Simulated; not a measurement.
# Cs2PbCl6, r2SCAN: a self-consistent calculation at fixed positions

Program: an electronic-structure code (development build), plane waves with its own PAW datasets. The cell matches entry 1010403 of the Crystallography Open Database, at 0.974 times its volume per atom.

## Input

Lengths are in Å, energies in eV and positions fractional. Keys for the starting density, mixing and convergence are left out.

```yaml
crystal:
  lattice:
    - [0.0, 5.16253674, 5.16253674]
    - [5.16253674, 0.0, 5.16253674]
    - [5.16253674, 5.16253674, 0.0]
  atoms:
    - { symbol: Cs, position: [0.25, 0.25, 0.25] }
    - { symbol: Cs, position: [0.75, 0.75, 0.75] }
    - { symbol: Pb, position: [0.0, 0.0, 0.0] }
    - { symbol: Cl, position: [0.76, 0.24, 0.24] }
    - { symbol: Cl, position: [0.24, 0.76, 0.24] }
    - { symbol: Cl, position: [0.24, 0.76, 0.76] }
    - { symbol: Cl, position: [0.76, 0.24, 0.76] }
    - { symbol: Cl, position: [0.24, 0.24, 0.76] }
    - { symbol: Cl, position: [0.76, 0.76, 0.24] }
kpoints:
  mp_grid: { grid: [3, 3, 3], shift: [0.0, 0.0, 0.0] }
magnetization:
  spin_polarized: false
scf:
  occupations: { method: fermi_dirac }
  lower_state_search: "off"
hamiltonian:
  pseudopotentials: { kind: paw }
  xc: r2scan
basis:
  ecutwfc: 500
```

## Result

- Free energy: -29808.1447 eV per cell, -3312.0161 eV per atom (its zero depends on the PAW datasets)
- Energy extrapolated to zero smearing: -29808.1447 eV per cell
- Valence electrons: 74
- k-points at the start of the run: 4
- Spin: not polarised

Electrons near each atom are the smooth valence density's integral over a sphere (radii in Å: Cs 1.40, Pb 1.40, Cl 1.28). The spheres may overlap, only waves up to 11 Å⁻¹ are summed, and the values aren't ionic charges.

| Atom | Electrons |
|---|---|
| Cs 1 | 6.68 |
| Cs 2 | 6.68 |
| Pb 3 | 12.07 |
| Cl 4 | 6.23 |
| Cl 5 | 6.23 |
| Cl 6 | 6.23 |
| Cl 7 | 6.23 |
| Cl 8 | 6.23 |
| Cl 9 | 6.23 |

Long-wave Fourier components of the smooth valence density, as its integral over the cell times exp(-iG·r), in electrons:

| h k l | d, Å | Re | Im |
|---|---|---|---|
| 0 0 1 | 5.961 | 13.7 | 0.00 |
| 0 1 0 | 5.961 | 13.7 | 0.00 |
| 1 0 0 | 5.961 | 13.7 | 0.00 |
| 1 1 1 | 5.961 | 13.7 | 0.00 |
| 0 1 1 | 5.162 | 10.2 | 0.00 |
| 1 0 1 | 5.162 | 10.2 | 0.00 |
| 1 1 0 | 5.162 | 10.2 | 0.00 |
| 0 1 -1 | 3.651 | 8.26 | 0.00 |
| 1 0 -1 | 3.651 | 8.26 | 0.00 |
| 1 1 2 | 3.651 | 8.26 | 0.00 |
| 1 2 1 | 3.651 | 8.26 | 0.00 |
| 1 -1 0 | 3.651 | 8.26 | 0.00 |
| 2 1 1 | 3.651 | 8.26 | 0.00 |
| 0 1 2 | 3.113 | 7.19 | 0.00 |

This state isn't known to be the ground state.
